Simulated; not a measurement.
# S4Al2Li2, r2SCAN0: a self-consistent calculation at fixed positions

Program: an electronic-structure code (development build), plane waves with its own PAW datasets. The cell is a known structure type with other elements put in, at an estimated volume. It was generated, and needn't be a real material.

## Input

Lengths are in Å, energies in eV and positions fractional. Keys for the starting density, mixing and convergence are left out.

```yaml
crystal:
  lattice:
    - [0.0, 5.681164, 0.0]
    - [5.681164, 0.0, 0.0]
    - [2.840582, 2.840582, -5.228134]
  atoms:
    - { symbol: S, position: [0.375, 0.35577, 0.75] }
    - { symbol: S, position: [0.64423, 0.125, 0.25] }
    - { symbol: S, position: [0.875, 0.89423, 0.75] }
    - { symbol: S, position: [0.10577, 0.625, 0.25] }
    - { symbol: Al, position: [0.0, 0.0, 0.0] }
    - { symbol: Al, position: [0.75, 0.25, 0.5] }
    - { symbol: Li, position: [0.5, 0.5, 0.0] }
    - { symbol: Li, position: [0.25, 0.75, 0.5] }
kpoints:
  mp_grid: { grid: [2, 2, 2], shift: [0, 0, 0] }
magnetization:
  spin_polarized: false
scf:
  occupations: { method: fermi_dirac, width: 0.0101 }
hamiltonian:
  pseudopotentials: { kind: paw }
  xc: r2scan0
basis:
  ecutwfc: 500
```

## Result

The hybrid ran on the mesh above. Its free energy and density were then corrected to a 4×4×4 mesh, by adding the change that an r2SCAN run showed between the two meshes.

- Free energy: -5124.8318 eV per cell, -640.6040 eV per atom (its zero depends on the PAW datasets)
- Valence electrons: 36
- k-points at the start of the run: 4
- Spin: not polarised

Electrons near each atom are the smooth valence density's integral over a sphere (radii in Å: S 1.32, Al 1.40, Li 1.40). The spheres may overlap, only waves up to 11 Å⁻¹ are summed, and the values aren't ionic charges.

| Atom | Electrons |
|---|---|
| S 1 | 5.44 |
| S 2 | 5.44 |
| S 3 | 5.44 |
| S 4 | 5.44 |
| Al 5 | 2.18 |
| Al 6 | 2.18 |
| Li 7 | 2.79 |
| Li 8 | 2.79 |

Long-wave Fourier components of the smooth valence density, as the integral over the cell of the density times exp(-iG·r), in electrons:

| h k l | d, Å | Re | Im |
|---|---|---|---|
| 0 1 0 | 4.992 | -0.08 | 0.08 |
| 0 1 1 | 4.992 | -0.08 | -0.08 |
| 1 0 0 | 4.992 | -0.08 | -0.08 |
| 1 0 1 | 4.992 | -0.08 | 0.08 |
| 1 1 0 | 3.185 | 4.81 | 11.8 |
| 1 1 2 | 3.185 | 4.81 | -11.8 |
| 1 -1 1 | 3.185 | 4.81 | 11.8 |
| 1 -1 -1 | 3.185 | 4.81 | -11.8 |
| 0 1 2 | 2.971 | -2.00 | 2.00 |
| 0 1 -1 | 2.971 | -2.00 | -2.00 |
| 1 0 2 | 2.971 | -2.00 | -2.00 |
| 1 0 -1 | 2.971 | -2.00 | 2.00 |
| 0 2 1 | 2.841 | -5.23 | 0.00 |
| 2 0 1 | 2.841 | -5.23 | 0.00 |

This state isn't known to be the ground state.
